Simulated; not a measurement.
# ClH, r2SCANh: a self-consistent calculation at fixed positions

Program: an electronic-structure code (development build), plane waves with its own PAW datasets. The cell is a crystal's, with a point defect. It was generated, and needn't be a real material.

## Input

Lengths are in Å, energies in eV and positions fractional. Keys for the starting density, mixing and convergence are left out.

```yaml
crystal:
  lattice:
    - [-2.665178, 2.768261, 0.0175]
    - [2.648747, 0.002629, 2.903348]
    - [2.629175, 2.7328, 0.020378]
  atoms:
    - { symbol: Cl, position: [0.975725, 0.982474, 0.016438] }
    - { symbol: H, position: [0.516317, 0.032048, 0.504474] }
kpoints:
  mp_grid: { grid: [3, 4, 4], shift: [0, 0, 0] }
magnetization:
  spin_polarized: false
scf:
  occupations: { method: fermi_dirac }
hamiltonian:
  pseudopotentials: { kind: paw }
  xc: r2scanh
basis:
  ecutwfc: 500
```

## Result

The hybrid ran on the mesh above. Its free energy and density were then corrected to a 6×6×6 mesh, by adding the change that an r2SCAN run showed between the two meshes.

- Free energy: -1096.8073 eV per cell, -548.4036 eV per atom (its zero depends on the PAW datasets)
- Valence electrons: 8
- k-points at the start of the run: 26
- Spin: not polarised

Electrons near each atom are the smooth valence density's integral over a sphere (radii in Å: Cl 1.28, H 0.66). The spheres may overlap, only waves up to 11 Å⁻¹ are summed, and the values aren't ionic charges.

| Atom | Electrons |
|---|---|
| Cl 1 | 5.97 |
| H 2 | 0.26 |

Long-wave Fourier components of the smooth valence density, as its integral over the cell times exp(-iG·r), in electrons:

| h k l | d, Å | Re | Im |
|---|---|---|---|
| 1 0 0 | 3.215 | 3.34 | 0.64 |
| 1 -1 0 | 3.189 | 3.35 | 0.12 |
| 0 1 1 | 3.188 | 3.36 | 0.14 |
| 0 0 1 | 3.158 | 3.29 | -0.37 |
| 0 1 0 | 2.902 | 3.55 | 0.27 |
| 1 0 1 | 2.750 | 3.28 | 0.09 |
| 1 -1 -1 | 2.647 | 3.06 | 0.44 |
| 1 1 1 | 2.010 | 1.50 | 0.14 |
| 1 -1 1 | 1.982 | 1.46 | -0.07 |
| 1 -2 -1 | 1.957 | 1.39 | 0.10 |
| 1 0 -1 | 1.954 | 1.36 | 0.29 |
| 2 -1 0 | 1.920 | 1.30 | 0.21 |
| 0 1 2 | 1.895 | 1.24 | -0.15 |
| 1 1 0 | 1.734 | 0.55 | 0.22 |

This state isn't known to be the ground state.
